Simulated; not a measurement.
# Pb3Th, r2SCAN: a self-consistent calculation at fixed positions

Program: an electronic-structure code (development build), plane waves with its own PAW datasets. The cell is strained, with displaced atoms. It was generated, and needn't be a real material.

## Input

Lengths are in Å, energies in eV and positions fractional. Keys for the starting density, mixing and convergence are left out.

```yaml
crystal:
  lattice:
    - [4.909096, -0.061307, -0.066171]
    - [-0.061307, 4.777943, -0.037665]
    - [-0.066171, -0.037665, 4.799929]
  atoms:
    - { symbol: Pb, position: [0.977714, 0.493192, 0.471716] }
    - { symbol: Pb, position: [0.435349, 0.981443, 0.505719] }
    - { symbol: Pb, position: [0.459281, 0.493826, 0.030688] }
    - { symbol: Th, position: [0.055917, 0.035971, 0.006288] }
kpoints:
  mp_grid: { grid: [4, 4, 4], shift: [0.0, 0.0, 0.5] }
magnetization:
  spin_polarized: false
scf:
  occupations: { method: fermi_dirac }
  lower_state_search: "off"
hamiltonian:
  pseudopotentials: { kind: paw }
  xc: r2scan
basis:
  ecutwfc: 500
```

## Result

- Free energy: -49007.1783 eV per cell, -12251.7946 eV per atom (its zero depends on the PAW datasets)
- Energy extrapolated to zero smearing: -49007.1391 eV per cell
- Valence electrons: 54
- k-points at the start of the run: 32
- Spin: not polarised

Electrons near each atom are the smooth valence density's integral over a sphere (radii in Å: Pb 1.40, Th 1.40). The spheres may overlap, only waves up to 11 Å⁻¹ are summed, and the values aren't ionic charges.

| Atom | Electrons |
|---|---|
| Pb 1 | 12.16 |
| Pb 2 | 12.20 |
| Pb 3 | 12.20 |
| Th 4 | 8.61 |

Long-wave Fourier components of the smooth valence density, as its integral over the cell times exp(-iG·r), in electrons:

| h k l | d, Å | Re | Im |
|---|---|---|---|
| 1 0 0 | 4.907 | -2.61 | -8.14 |
| 0 0 1 | 4.798 | -3.34 | -3.85 |
| 0 1 0 | 4.776 | -3.55 | -1.30 |
| 1 0 -1 | 3.479 | -3.99 | -1.32 |
| 1 -1 0 | 3.467 | -3.59 | -2.13 |
| 0 1 -1 | 3.413 | -3.61 | -5.27 |
| 1 0 1 | 3.384 | -4.35 | -2.03 |
| 1 1 0 | 3.379 | -3.77 | -5.97 |
| 0 1 1 | 3.358 | -4.09 | 1.18 |
| 1 -1 -1 | 2.821 | 23.3 | 4.17 |
| 1 1 -1 | 2.803 | 21.8 | 5.27 |
| 1 -1 1 | 2.800 | 23.5 | 3.22 |
| 1 1 1 | 2.724 | 21.3 | 4.41 |
| 2 0 0 | 2.453 | 16.5 | 7.24 |

This state isn't known to be the ground state.
